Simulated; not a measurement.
# In2Ni2O5, a composed functional: a self-consistent calculation at fixed positions

Program: an electronic-structure code (development build), plane waves with its own PAW datasets. The cell is a crystal's, with a point defect. It was generated, and needn't be a real material.

## Input

Lengths are in Å, energies in eV and positions fractional. Keys for the starting density, mixing and convergence are left out.

```yaml
crystal:
  lattice:
    - [3.338199, -0.044324, -0.005752]
    - [-1.707485, 2.897999, 0.010838]
    - [-0.021048, 0.033643, 11.993189]
  atoms:
    - { symbol: In, position: [0.954826, 0.977883, 0.00143] }
    - { symbol: In, position: [0.033178, 0.041155, 0.495076] }
    - { symbol: Ni, position: [0.67089, 0.30922, 0.262308] }
    - { symbol: Ni, position: [0.319899, 0.644485, 0.750387] }
    - { symbol: O, position: [0.710853, 0.355697, 0.082976] }
    - { symbol: O, position: [0.657187, 0.337144, 0.420807] }
    - { symbol: O, position: [0.349398, 0.715671, 0.918994] }
    - { symbol: O, position: [0.02338, 0.030171, 0.2624] }
    - { symbol: O, position: [0.9801, 0.005452, 0.758909] }
kpoints:
  mp_grid: { grid: [6, 6, 2], shift: [0.0, 0.0, 0.0] }
magnetization:
  spin_polarized: false
scf:
  occupations: { method: cold, width: 0.0156 }
  lower_state_search: "off"
hamiltonian:
  pseudopotentials: { kind: paw }
  xc: { exchange: r2scan, correlation: pbe }
basis:
  ecutwfc: 500
```

## Result

- Free energy: -25751.0570 eV per cell, -2861.2286 eV per atom (its zero depends on the PAW datasets)
- Energy extrapolated to zero smearing: -25751.0569 eV per cell
- Valence electrons: 92
- k-points at the start of the run: 40
- Spin: not polarised

Electrons near each atom are the smooth valence density's integral over a sphere (radii in Å: In 1.40, Ni 1.38, O 0.95). The spheres may overlap, only waves up to 11 Å⁻¹ are summed, and the values aren't ionic charges.

| Atom | Electrons |
|---|---|
| In 1 | 11.78 |
| In 2 | 11.54 |
| Ni 3 | 18.11 |
| Ni 4 | 17.85 |
| O 5 | 5.73 |
| O 6 | 5.79 |
| O 7 | 5.74 |
| O 8 | 5.68 |
| O 9 | 5.65 |

Long-wave Fourier components of the smooth valence density, as its integral over the cell times exp(-iG·r), in electrons:

| h k l | d, Å | Re | Im |
|---|---|---|---|
| 0 0 1 | 11.993 | 3.73 | -3.31 |
| 0 0 2 | 5.997 | -13.2 | 9.19 |
| 0 0 3 | 3.998 | 3.58 | -6.62 |
| 0 0 4 | 2.998 | 43.7 | -1.77 |
| 1 -1 0 | 2.920 | 1.26 | -0.17 |
| 0 1 0 | 2.875 | 4.03 | -6.59 |
| 1 0 0 | 2.854 | 4.72 | 4.38 |
| 1 -1 -1 | 2.841 | 24.6 | 1.82 |
| 1 -1 1 | 2.834 | -30.1 | 7.76 |
| 0 1 1 | 2.799 | -29.2 | 6.16 |
| 0 1 -1 | 2.792 | 27.8 | 9.32 |
| 1 0 -1 | 2.776 | -28.1 | -0.78 |
| 1 0 1 | 2.776 | 26.6 | 0.78 |
| 1 -1 -2 | 2.631 | 16.2 | -1.76 |

This state isn't known to be the ground state.
